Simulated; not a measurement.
# Ni2F4, PBE: a self-consistent calculation at fixed positions

Program: an electronic-structure code (development build), plane waves with its own PAW datasets. The cell matches entry 2100985 of the Crystallography Open Database, at 1.019 times its volume per atom.

## Input

Lengths are in Å, energies in eV and positions fractional. Keys for the starting density, mixing and convergence are left out.

```yaml
crystal:
  lattice:
    - [4.679296, 0.0, 0.0]
    - [0.0, 4.679296, 0.0]
    - [0.0, 0.0, 3.103228]
  atoms:
    - { symbol: Ni, position: [0.0, 0.0, 0.0] }
    - { symbol: Ni, position: [0.5, 0.5, 0.5] }
    - { symbol: F, position: [0.30356, 0.30356, 0.0] }
    - { symbol: F, position: [0.19644, 0.80356, 0.5] }
    - { symbol: F, position: [0.69644, 0.69644, 0.0] }
    - { symbol: F, position: [0.80356, 0.19644, 0.5] }
kpoints:
  mp_grid: { grid: [4, 4, 6], shift: [0.0, 0.0, 0.0] }
magnetization:
  spin_polarized: false
scf:
  occupations: { method: fermi_dirac }
  lower_state_search: "off"
hamiltonian:
  pseudopotentials: { kind: paw }
  xc: pbe
basis:
  ecutwfc: 420
```

## Result

- Free energy: -14910.5893 eV per cell, -2485.0982 eV per atom (its zero depends on the PAW datasets)
- Energy extrapolated to zero smearing: -14910.4847 eV per cell
- Valence electrons: 64
- k-points at the start of the run: 24
- Spin: not polarised

Electrons near each atom are the smooth valence density's integral over a sphere (radii in Å: Ni 1.38, F 0.96). The spheres may overlap, only waves up to 11 Å⁻¹ are summed, and the values aren't ionic charges.

| Atom | Electrons |
|---|---|
| Ni 1 | 17.62 |
| Ni 2 | 17.62 |
| F 3 | 6.69 |
| F 4 | 6.69 |
| F 5 | 6.69 |
| F 6 | 6.69 |

Long-wave Fourier components of the smooth valence density, as its integral over the cell times exp(-iG·r), in electrons:

| h k l | d, Å | Re | Im |
|---|---|---|---|
| 1 1 0 | 3.309 | 30.4 | 0.00 |
| 1 -1 0 | 3.309 | 30.4 | 0.00 |
| 0 1 1 | 2.586 | 18.5 | 0.00 |
| 0 1 -1 | 2.586 | 18.5 | 0.00 |
| 1 0 1 | 2.586 | 18.5 | 0.00 |
| 1 0 -1 | 2.586 | 18.5 | 0.00 |
| 0 2 0 | 2.340 | 9.22 | 0.00 |
| 2 0 0 | 2.340 | 9.22 | 0.00 |
| 1 1 1 | 2.264 | -16.0 | 0.00 |
| 1 1 -1 | 2.264 | -16.0 | 0.00 |
| 1 -1 1 | 2.264 | 16.0 | 0.00 |
| 1 -1 -1 | 2.264 | 16.0 | 0.00 |
| 1 2 0 | 2.093 | 9.80 | 0.00 |
| 1 -2 0 | 2.093 | -9.80 | 0.00 |

This state isn't known to be the ground state.
